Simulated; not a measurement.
# Ga2ZnTe4, r2SCAN: a self-consistent calculation at fixed positions

Program: an electronic-structure code (development build), plane waves with its own PAW datasets. The cell is a known structure type with other elements put in, at an estimated volume. It was generated, and needn't be a real material.

## Input

Lengths are in Å, energies in eV and positions fractional. Keys for the starting density, mixing and convergence are left out.

```yaml
crystal:
  lattice:
    - [0.0, 5.944024, 0.0]
    - [5.944024, 0.0, 0.0]
    - [2.972012, 2.972012, -6.05354]
  atoms:
    - { symbol: Ga, position: [0.5, 0.5, 0.0] }
    - { symbol: Zn, position: [0.0, 0.0, 0.0] }
    - { symbol: Ga, position: [0.75, 0.25, 0.5] }
    - { symbol: Te, position: [0.375, 0.375, 0.75] }
    - { symbol: Te, position: [0.625, 0.125, 0.25] }
    - { symbol: Te, position: [0.875, 0.875, 0.75] }
    - { symbol: Te, position: [0.125, 0.625, 0.25] }
kpoints:
  mp_grid: { grid: [4, 4, 3], shift: [0.0, 0.0, 0.0] }
magnetization:
  spin_polarized: false
scf:
  occupations: { method: fermi_dirac, width: 0.1252 }
  lower_state_search: "off"
hamiltonian:
  pseudopotentials: { kind: paw }
  xc: r2scan
basis:
  ecutwfc: 500
```

## Result

- Free energy: -38888.5379 eV per cell, -5555.5054 eV per atom (its zero depends on the PAW datasets)
- Energy extrapolated to zero smearing: -38888.5376 eV per cell
- Valence electrons: 102
- k-points at the start of the run: 26
- Spin: not polarised

Electrons near each atom are the smooth valence density's integral over a sphere (radii in Å: Ga 1.40, Zn 1.40, Te 1.40). The spheres may overlap, only waves up to 11 Å⁻¹ are summed, and the values aren't ionic charges.

| Atom | Electrons |
|---|---|
| Ga 1 | 12.14 |
| Zn 2 | 11.39 |
| Ga 3 | 12.16 |
| Te 4 | 14.24 |
| Te 5 | 14.24 |
| Te 6 | 14.24 |
| Te 7 | 14.24 |

Long-wave Fourier components of the smooth valence density, as its integral over the cell times exp(-iG·r), in electrons:

| h k l | d, Å | Re | Im |
|---|---|---|---|
| 0 0 1 | 6.053 | 10.7 | 0.00 |
| 0 1 0 | 5.336 | -0.79 | -11.2 |
| 0 1 1 | 5.336 | -0.79 | 11.2 |
| 1 0 0 | 5.336 | -0.79 | 11.2 |
| 1 0 1 | 5.336 | -0.79 | -11.2 |
| 1 1 1 | 4.203 | 9.60 | 0.00 |
| 1 -1 0 | 4.203 | 9.60 | 0.00 |
| 1 1 0 | 3.453 | 28.5 | 42.1 |
| 1 1 2 | 3.453 | 28.5 | -42.1 |
| 1 -1 1 | 3.453 | 28.5 | 42.1 |
| 1 -1 -1 | 3.453 | 28.5 | -42.1 |
| 0 1 2 | 3.339 | -0.61 | -9.40 |
| 0 1 -1 | 3.339 | -0.61 | 9.40 |
| 1 0 2 | 3.339 | -0.61 | 9.40 |

This state isn't known to be the ground state.
